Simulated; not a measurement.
# Al2F6SrBeH3, a composed functional: a self-consistent calculation at fixed positions

Program: an electronic-structure code (development build), plane waves with its own PAW datasets. The cell is a stack of two films. It was generated, and needn't be a real material.

## Input

Lengths are in Å, energies in eV and positions fractional. Keys for the starting density, mixing and convergence are left out.

```yaml
crystal:
  lattice:
    - [5.034315, -0.086904, -0.026767]
    - [-2.440832, -4.395116, -0.082982]
    - [-0.036594, 0.150004, 6.825572]
  atoms:
    - { symbol: Al, position: [0.171299, 0.178788, 0.524495] }
    - { symbol: F, position: [0.150241, 0.664669, 0.133961] }
    - { symbol: F, position: [0.687285, 0.730821, 0.065562] }
    - { symbol: F, position: [0.45483, 0.531738, 0.382468] }
    - { symbol: F, position: [0.934001, 0.060711, 0.345249] }
    - { symbol: F, position: [0.433927, 0.020144, 0.472352] }
    - { symbol: F, position: [0.617747, 0.235481, 0.092486] }
    - { symbol: Al, position: [0.523582, 0.872947, 0.223785] }
    - { symbol: Sr, position: [0.689756, 0.496163, 0.839699] }
    - { symbol: Be, position: [0.367306, 0.829568, 0.743842] }
    - { symbol: H, position: [0.185148, 0.481365, 0.864394] }
    - { symbol: H, position: [0.663173, 0.9496, 0.837866] }
    - { symbol: H, position: [0.157895, 0.993853, 0.865373] }
kpoints:
  mp_grid: { grid: [4, 4, 3], shift: [0.5, 0.5, 0.5] }
magnetization:
  spin_polarized: false
scf:
  occupations: { method: fermi_dirac }
  lower_state_search: "off"
hamiltonian:
  pseudopotentials: { kind: paw }
  xc:
    exchange: { pbe: { weight: 1.0, kappa: 1.11, mu: 0.1702 } }
    correlation: lyp
basis:
  ecutwfc: 420
```

## Result

- Free energy: -9556.8959 eV per cell, -735.1458 eV per atom (its zero depends on the PAW datasets)
- Energy extrapolated to zero smearing: -9556.8623 eV per cell
- Valence electrons: 63
- k-points at the start of the run: 24
- Spin: not polarised

Electrons near each atom are the smooth valence density's integral over a sphere (radii in Å: Al 1.40, F 0.96, Sr 1.40, Be 1.31, H 0.66). The spheres may overlap, only waves up to 11 Å⁻¹ are summed, and the values aren't ionic charges.

| Atom | Electrons |
|---|---|
| Al 1 | 3.61 |
| F 2 | 6.75 |
| F 3 | 6.91 |
| F 4 | 6.74 |
| F 5 | 6.84 |
| F 6 | 6.76 |
| F 7 | 6.77 |
| Al 8 | 4.01 |
| Sr 9 | 8.53 |
| Be 10 | 1.86 |
| H 11 | 0.60 |
| H 12 | 0.71 |
| H 13 | 0.59 |

Long-wave Fourier components of the smooth valence density, as its integral over the cell times exp(-iG·r), in electrons:

| h k l | d, Å | Re | Im |
|---|---|---|---|
| 0 0 1 | 6.821 | 5.60 | -13.5 |
| 1 0 0 | 4.442 | -12.8 | 6.88 |
| 0 1 0 | 4.433 | -1.60 | 4.23 |
| 1 -1 0 | 4.314 | 1.51 | -2.87 |
| 0 1 -1 | 3.793 | -11.6 | 9.66 |
| 1 0 -1 | 3.775 | 3.62 | 11.0 |
| 1 0 1 | 3.672 | -0.33 | 10.1 |
| 1 -1 1 | 3.667 | 3.41 | -6.13 |
| 0 1 1 | 3.646 | -7.92 | 2.41 |
| 1 -1 -1 | 3.625 | -10.4 | -6.01 |
| 0 0 2 | 3.410 | 5.54 | 4.31 |
| 0 1 -2 | 2.762 | -0.30 | -0.18 |
| 1 0 -2 | 2.745 | -8.41 | 1.91 |
| 1 -1 2 | 2.692 | -7.04 | 9.60 |

This state isn't known to be the ground state.
